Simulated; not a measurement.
# O, r2SCAN: a self-consistent calculation at fixed positions

Program: an electronic-structure code (development build), plane waves with its own PAW datasets. The system is an isolated atom, molecule or cluster in a periodic box.

## Input

Lengths are in Å, energies in eV and positions fractional. Keys for the starting density, mixing and convergence are left out.

```yaml
crystal:
  lattice:
    - [10.586355, 0.0, 0.0]
    - [0.0, 10.586355, 0.0]
    - [0.0, 0.0, 10.586355]
  atoms:
    - { symbol: O, position: [0.5, 0.5, 0.5], spin: 3.0 }
kpoints:
  mp_grid: { grid: [1, 1, 1], shift: [0.0, 0.0, 0.0] }
magnetization:
  spin_polarized: true
scf:
  occupations: { method: fermi_dirac }
hamiltonian:
  pseudopotentials: { kind: paw }
  xc: r2scan
basis:
  ecutwfc: 500
total_charge: 1
```

## Result

- Free energy: -551.4230 eV per cell, -551.4230 eV per atom (its zero depends on the PAW datasets)
- Energy extrapolated to zero smearing: -551.4230 eV per cell
- Valence electrons: 5
- k-points at the start of the run: 1
- Spin: collinear
- Total spin moment of the cell: about 3.0 μB

Electrons near each atom are the smooth valence density's integral over a sphere (radii in Å: O 0.95). The spheres may overlap, only waves up to 11 Å⁻¹ are summed, and the values aren't ionic charges. The spin moments are the program's own, from other spheres that don't overlap.

| Atom | Electrons | Spin moment, μB |
|---|---|---|
| O 1 | 4.50 | 3.00 |

Long-wave Fourier components of the smooth valence density, as its integral over the cell times exp(-iG·r), in electrons:

| h k l | d, Å | Re | Im |
|---|---|---|---|
| 0 0 1 | 10.586 | -4.88 | 0.00 |
| 0 1 0 | 10.586 | -4.88 | 0.00 |
| 1 0 0 | 10.586 | -4.88 | 0.00 |
| 0 1 1 | 7.486 | 4.77 | 0.00 |
| 0 1 -1 | 7.486 | 4.77 | 0.00 |
| 1 0 1 | 7.486 | 4.77 | 0.00 |
| 1 0 -1 | 7.486 | 4.77 | 0.00 |
| 1 1 0 | 7.486 | 4.77 | 0.00 |
| 1 -1 0 | 7.486 | 4.77 | 0.00 |
| 1 1 1 | 6.112 | -4.66 | 0.00 |
| 1 1 -1 | 6.112 | -4.66 | 0.00 |
| 1 -1 1 | 6.112 | -4.66 | 0.00 |
| 1 -1 -1 | 6.112 | -4.66 | 0.00 |
| 0 0 2 | 5.293 | 4.55 | 0.00 |

This state isn't known to be the ground state.
